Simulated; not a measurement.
# Cd10K4, a composed functional: a self-consistent calculation at fixed positions

Program: an electronic-structure code (development build), plane waves with its own PAW datasets. The cell is a known structure type with other elements put in, at an estimated volume, with no exact symmetry. It was generated, and needn't be a real material.

## Input

Lengths are in Å, energies in eV and positions fractional. Keys for the starting density, mixing and convergence are left out.

```yaml
crystal:
  lattice:
    - [7.05105978, -0.19879988, -0.05494802]
    - [-0.20828009, 7.60506215, 0.0062694]
    - [-3.22307103, 0.09496331, 6.49168848]
  atoms:
    - { symbol: Cd, position: [0.368764, 0.10895, 0.085921] }
    - { symbol: Cd, position: [0.694791, 0.646662, 0.446435] }
    - { symbol: Cd, position: [0.666037, 0.883411, 0.934051] }
    - { symbol: Cd, position: [0.33875, 0.400655, 0.574238] }
    - { symbol: Cd, position: [0.40318, 0.375736, 0.289523] }
    - { symbol: Cd, position: [0.60318, 0.913038, 0.270047] }
    - { symbol: Cd, position: [0.606472, 0.595388, 0.76033] }
    - { symbol: Cd, position: [0.388804, 0.136797, 0.76992] }
    - { symbol: K, position: [0.148588, 0.829599, 0.423092] }
    - { symbol: K, position: [0.829508, 0.334541, 0.067488] }
    - { symbol: K, position: [0.82379, 0.15919, 0.595199] }
    - { symbol: K, position: [0.19034, 0.631243, 0.950414] }
    - { symbol: Cd, position: [0.99988, 0.995224, 0.992987] }
    - { symbol: Cd, position: [0.017321, 0.517023, 0.522345] }
kpoints:
  mp_grid: { grid: [3, 3, 3], shift: [0.5, 0.0, 0.0] }
magnetization:
  spin_polarized: false
scf:
  occupations: { method: fermi_dirac }
  lower_state_search: "off"
hamiltonian:
  pseudopotentials: { kind: paw }
  xc: { exchange: r2scan, correlation: pbe }
basis:
  ecutwfc: 500
```

## Result

- Free energy: -88836.3877 eV per cell, -6345.4563 eV per atom (its zero depends on the PAW datasets)
- Energy extrapolated to zero smearing: -88836.3088 eV per cell
- Valence electrons: 236
- k-points at the start of the run: 14
- Spin: not polarised

Electrons near each atom are the smooth valence density's integral over a sphere (radii in Å: Cd 1.40, K 1.40). The spheres may overlap, only waves up to 11 Å⁻¹ are summed, and the values aren't ionic charges.

| Atom | Electrons |
|---|---|
| Cd 1 | 19.45 |
| Cd 2 | 19.22 |
| Cd 3 | 19.15 |
| Cd 4 | 19.58 |
| Cd 5 | 19.08 |
| Cd 6 | 19.30 |
| Cd 7 | 19.16 |
| Cd 8 | 19.10 |
| K 9 | 7.94 |
| K 10 | 7.93 |
| K 11 | 7.95 |
| K 12 | 7.92 |
| Cd 13 | 19.09 |
| Cd 14 | 19.16 |

Long-wave Fourier components of the smooth valence density, as its integral over the cell times exp(-iG·r), in electrons:

| h k l | d, Å | Re | Im |
|---|---|---|---|
| 0 1 0 | 7.596 | 0.17 | -0.58 |
| 0 0 1 | 6.466 | -3.15 | 3.94 |
| 1 0 0 | 6.285 | -44.1 | 2.52 |
| 1 0 -1 | 6.083 | -1.38 | -1.52 |
| 1 -1 0 | 4.964 | 42.1 | -2.77 |
| 0 1 1 | 4.926 | 67.6 | -15.6 |
| 0 1 -1 | 4.921 | 65.6 | 6.90 |
| 1 -1 -1 | 4.865 | -6.14 | -10.3 |
| 1 1 0 | 4.730 | -47.9 | 16.4 |
| 1 1 -1 | 4.640 | -2.77 | -13.2 |
| 0 2 0 | 3.798 | 37.2 | -4.01 |
| 1 0 1 | 3.742 | -2.55 | 4.99 |
| 1 0 -2 | 3.614 | 82.3 | 12.4 |
| 2 0 -1 | 3.519 | 4.22 | 5.11 |

This state isn't known to be the ground state.
